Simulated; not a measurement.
# V2Pt4, RPBE: a self-consistent calculation at fixed positions

Program: an electronic-structure code (development build), plane waves with its own PAW datasets. The cell is a known structure type with other elements put in, at an estimated volume. It was generated, and needn't be a real material.

## Input

Lengths are in Å, energies in eV and positions fractional. Keys for the starting density, mixing and convergence are left out.

```yaml
crystal:
  lattice:
    - [0.0, 4.646254, 0.0]
    - [4.079674, -2.323127, 0.0]
    - [0.0, 0.0, -4.606443]
  atoms:
    - { symbol: V, position: [0.22, 0.0, 0.75] }
    - { symbol: V, position: [0.78, 0.0, 0.25] }
    - { symbol: Pt, position: [0.887, 0.334, 0.75] }
    - { symbol: Pt, position: [0.113, 0.666, 0.25] }
    - { symbol: Pt, position: [0.447, 0.334, 0.25] }
    - { symbol: Pt, position: [0.553, 0.666, 0.75] }
kpoints:
  mp_grid: { grid: [5, 5, 4], shift: [0.0, 0.5, 0.0] }
magnetization:
  spin_polarized: false
scf:
  occupations: { method: fermi_dirac }
  lower_state_search: "off"
hamiltonian:
  pseudopotentials: { kind: paw }
  xc: rpbe
basis:
  ecutwfc: 420
```

## Result

- Free energy: -55983.3735 eV per cell, -9330.5622 eV per atom (its zero depends on the PAW datasets)
- Energy extrapolated to zero smearing: -55983.2836 eV per cell
- Valence electrons: 98
- k-points at the start of the run: 27
- Spin: not polarised

Electrons near each atom are the smooth valence density's integral over a sphere (radii in Å: V 1.40, Pt 1.40). The spheres may overlap, only waves up to 11 Å⁻¹ are summed, and the values aren't ionic charges.

| Atom | Electrons |
|---|---|
| V 1 | 12.31 |
| V 2 | 12.31 |
| Pt 3 | 17.23 |
| Pt 4 | 17.23 |
| Pt 5 | 17.23 |
| Pt 6 | 17.23 |

Long-wave Fourier components of the smooth valence density, as the integral over the cell of the density times exp(-iG·r), in electrons:

| h k l | d, Å | Re | Im |
|---|---|---|---|
| 0 1 0 | 4.080 | -7.29 | 0.00 |
| 1 0 0 | 4.037 | -1.30 | 0.00 |
| 1 -1 0 | 4.037 | -1.30 | 0.00 |
| 1 0 1 | 3.036 | -5.05 | 0.00 |
| 1 0 -1 | 3.036 | 5.05 | 0.00 |
| 1 -1 1 | 3.036 | -5.05 | 0.00 |
| 1 -1 -1 | 3.036 | 5.05 | 0.00 |
| 1 1 0 | 2.347 | 8.57 | 0.00 |
| 1 -2 0 | 2.347 | 8.57 | 0.00 |
| 2 -1 0 | 2.323 | -42.3 | 0.00 |
| 0 0 2 | 2.303 | -45.0 | 0.00 |
| 1 1 1 | 2.091 | 38.6 | 0.00 |
| 1 1 -1 | 2.091 | -38.6 | 0.00 |
| 1 -2 1 | 2.091 | 38.6 | 0.00 |

This state isn't known to be the ground state.
